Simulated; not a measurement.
# S2CrCu, B3LYP: a self-consistent calculation at fixed positions

Program: an electronic-structure code (development build), plane waves with its own PAW datasets. The cell matches entry 1537383 of the Crystallography Open Database, at 0.980 times its volume per atom.

## Input

Lengths are in Å, energies in eV and positions fractional. Keys for the starting density, mixing and convergence are left out.

```yaml
crystal:
  lattice:
    - [1.734438, 3.004134, 0.0]
    - [-1.734438, 3.004134, 0.0]
    - [-1.734438, 1.001375, 6.248347]
  atoms:
    - { symbol: S, position: [0.26, 0.48, 0.78] }
    - { symbol: Cr, position: [0.86, 0.28, 0.58] }
    - { symbol: S, position: [0.13, 0.74, 0.39] }
    - { symbol: Cu, position: [0.0, 0.0, 0.0] }
kpoints:
  mp_grid: { grid: [4, 4, 2], shift: [0, 0, 0] }
magnetization:
  spin_polarized: false
scf:
  occupations: { method: fermi_dirac }
hamiltonian:
  pseudopotentials: { kind: paw }
  xc: b3lyp
basis:
  ecutwfc: 420
```

## Result

The hybrid ran on the mesh above. Its free energy and density were then corrected to a 6×6×3 mesh, by adding the change that a BLYP run showed between the two meshes.

- Free energy: -11828.8584 eV per cell, -2957.2146 eV per atom (its zero depends on the PAW datasets)
- Valence electrons: 45
- k-points at the start of the run: 14
- Spin: not polarised

Electrons near each atom are the smooth valence density's integral over a sphere (radii in Å: S 1.32, Cr 1.40, Cu 1.40). The spheres may overlap, only waves up to 11 Å⁻¹ are summed, and the values aren't ionic charges.

| Atom | Electrons |
|---|---|
| S 1 | 5.68 |
| Cr 2 | 13.82 |
| S 3 | 5.58 |
| Cu 4 | 18.49 |

Long-wave Fourier components of the smooth valence density, as its integral over the cell times exp(-iG·r), in electrons:

| h k l | d, Å | Re | Im |
|---|---|---|---|
| 0 0 1 | 6.248 | 3.82 | 7.70 |
| 0 0 2 | 3.124 | 17.9 | -4.30 |
| 1 0 0 | 2.966 | 22.1 | 2.74 |
| 0 1 1 | 2.966 | 22.1 | 2.74 |
| 1 1 0 | 2.966 | 22.1 | -2.74 |
| 0 1 0 | 2.861 | 10.0 | -6.87 |
| 1 0 -1 | 2.861 | 10.0 | -6.87 |
| 1 1 1 | 2.861 | 10.0 | 6.87 |
| 1 0 1 | 2.529 | 5.70 | -3.27 |
| 0 1 2 | 2.529 | 5.72 | -3.28 |
| 1 1 -1 | 2.529 | 5.70 | 3.27 |
| 0 1 -1 | 2.344 | 9.12 | 7.51 |
| 1 0 -2 | 2.344 | 9.12 | 7.52 |
| 1 1 2 | 2.344 | 9.12 | -7.52 |

This state isn't known to be the ground state.
